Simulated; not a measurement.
# Ho2Se2, a composed functional: a self-consistent calculation at fixed positions

Program: an electronic-structure code (development build), plane waves with its own PAW datasets. The cell is disordered. It was generated, and needn't be a real material.

## Input

Lengths are in Å, energies in eV and positions fractional. Keys for the starting density, mixing and convergence are left out.

```yaml
crystal:
  lattice:
    - [4.942839, -0.341024, -0.719996]
    - [-1.028152, 5.259582, 0.218543]
    - [0.76259, -0.237241, 3.983208]
  atoms:
    - { symbol: Ho, position: [0.363765, 0.436121, 0.313531] }
    - { symbol: Ho, position: [0.906918, 0.597675, 0.825881] }
    - { symbol: Se, position: [0.863527, 0.071555, 0.543832] }
    - { symbol: Se, position: [0.410823, 0.017684, 0.840748] }
kpoints:
  mp_grid: { grid: [4, 4, 5], shift: [0.0, 0.5, 0.0] }
magnetization:
  spin_polarized: false
scf:
  occupations: { method: fermi_dirac }
  lower_state_search: "off"
hamiltonian:
  pseudopotentials: { kind: paw }
  xc: { exchange: rpw86, correlation: lda }
basis:
  ecutwfc: 420
```

## Result

- Free energy: -34006.5179 eV per cell, -8501.6295 eV per atom (its zero depends on the PAW datasets)
- Energy extrapolated to zero smearing: -34006.0292 eV per cell
- Valence electrons: 74
- k-points at the start of the run: 40
- Spin: not polarised

Electrons near each atom are the smooth valence density's integral over a sphere (radii in Å: Ho 1.40, Se 1.40). The spheres may overlap, only waves up to 11 Å⁻¹ are summed, and the values aren't ionic charges.

| Atom | Electrons |
|---|---|
| Ho 1 | 19.04 |
| Ho 2 | 19.05 |
| Se 3 | 15.13 |
| Se 4 | 15.10 |

Long-wave Fourier components of the smooth valence density, as its integral over the cell times exp(-iG·r), in electrons:

| h k l | d, Å | Re | Im |
|---|---|---|---|
| 0 1 0 | 5.172 | -4.27 | -4.34 |
| 1 0 0 | 4.829 | 0.52 | -0.45 |
| 1 -1 0 | 4.101 | 1.92 | -3.59 |
| 0 0 1 | 4.054 | -4.29 | 13.7 |
| 0 1 -1 | 3.258 | 6.10 | -4.05 |
| 1 0 1 | 3.161 | -17.3 | 9.20 |
| 1 1 0 | 3.145 | -9.52 | 13.3 |
| 0 1 1 | 3.127 | -13.8 | 23.7 |
| 1 0 -1 | 3.052 | 10.2 | -16.4 |
| 1 -1 1 | 2.980 | 5.23 | -43.9 |
| 1 -1 -1 | 2.796 | -32.4 | 0.04 |
| 0 2 0 | 2.586 | 28.4 | -12.5 |
| 1 -2 0 | 2.575 | -23.9 | 13.9 |
| 1 1 -1 | 2.488 | -32.4 | 8.62 |

This state isn't known to be the ground state.
